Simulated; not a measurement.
# Fe2, PBE with spin-orbit coupling: a self-consistent calculation at fixed positions

Program: an electronic-structure code (development build), plane waves with its own PAW datasets. The cell is a known structure type with other elements put in, at an estimated volume. It was generated, and needn't be a real material.

## Input

Lengths are in Å, energies in eV and positions fractional. Keys for the starting density, mixing and convergence are left out.

```yaml
crystal:
  lattice:
    - [2.55068249, 0.0, 0.0]
    - [-1.27534124, 2.20895583, 0.0]
    - [0.0, 0.0, 4.13210563]
  atoms:
    - { symbol: Fe, position: [0.333333333, 0.666666667, 0.25], spin: 3.58, spin_axis: [-0.67734, 0.09415, 0.72962] }
    - { symbol: Fe, position: [0.666666667, 0.333333333, 0.75], spin: 3.58, spin_axis: [0.082, 0.00469, 0.99662] }
kpoints:
  mp_grid: { grid: [8, 8, 4], shift: [0.0, 0.0, 0.0] }
magnetization:
  noncollinear: true
  spin_orbit: true
scf:
  occupations: { method: gaussian, width: 0.0292 }
hamiltonian:
  pseudopotentials: { kind: paw_fr }
  xc: pbe
basis:
  ecutwfc: 420
```

## Result

The moments were held by a constraint that the input above leaves out: spin_locking {"lock_directions": true}.

- Free energy: -8960.9155 eV per cell, -4480.4577 eV per atom (its zero depends on the PAW datasets)
- Energy extrapolated to zero smearing: -8960.9153 eV per cell
- Valence electrons: 32
- k-points at the start of the run: 256
- Spin: spinor wavefunctions
- Total spin moment of the cell: about (-1.5, 0.2, 4.2) μB

Electrons near each atom are the smooth valence density's integral over a sphere (radii in Å: Fe 1.40). The spheres may overlap, only waves up to 11 Å⁻¹ are summed, and the values aren't ionic charges. The spin moments are the program's own, under a smooth weight round each atom that overlaps its neighbours', so an atom can show some of a neighbour's spin and they needn't add up to the total.

| Atom | Electrons | Spin moment (x, y, z), μB |
|---|---|---|
| Fe 1 | 15.97 | -1.62, 0.23, 1.77 |
| Fe 2 | 15.97 | 0.18, 0.01, 2.40 |

Long-wave Fourier components of the smooth valence density, as its integral over the cell times exp(-iG·r), in electrons:

| h k l | d, Å | Re | Im |
|---|---|---|---|
| 1 0 0 | 2.209 | -9.17 | 0.00 |
| 1 -1 0 | 2.209 | -9.17 | 0.00 |
| 0 1 0 | 2.209 | -9.17 | 0.00 |
| 0 0 2 | 2.066 | -17.2 | 0.00 |
| 1 0 1 | 1.948 | -14.1 | 0.00 |
| 1 0 -1 | 1.948 | 14.1 | 0.00 |
| 1 -1 1 | 1.948 | 14.1 | 0.00 |
| 1 -1 -1 | 1.948 | -14.1 | 0.00 |
| 0 1 1 | 1.948 | 14.1 | 0.00 |
| 0 1 -1 | 1.948 | -14.1 | 0.00 |
| 1 0 2 | 1.509 | 6.01 | 0.00 |
| 1 0 -2 | 1.509 | 6.01 | 0.00 |
| 1 -1 2 | 1.509 | 6.01 | 0.00 |
| 1 -1 -2 | 1.509 | 6.01 | 0.00 |
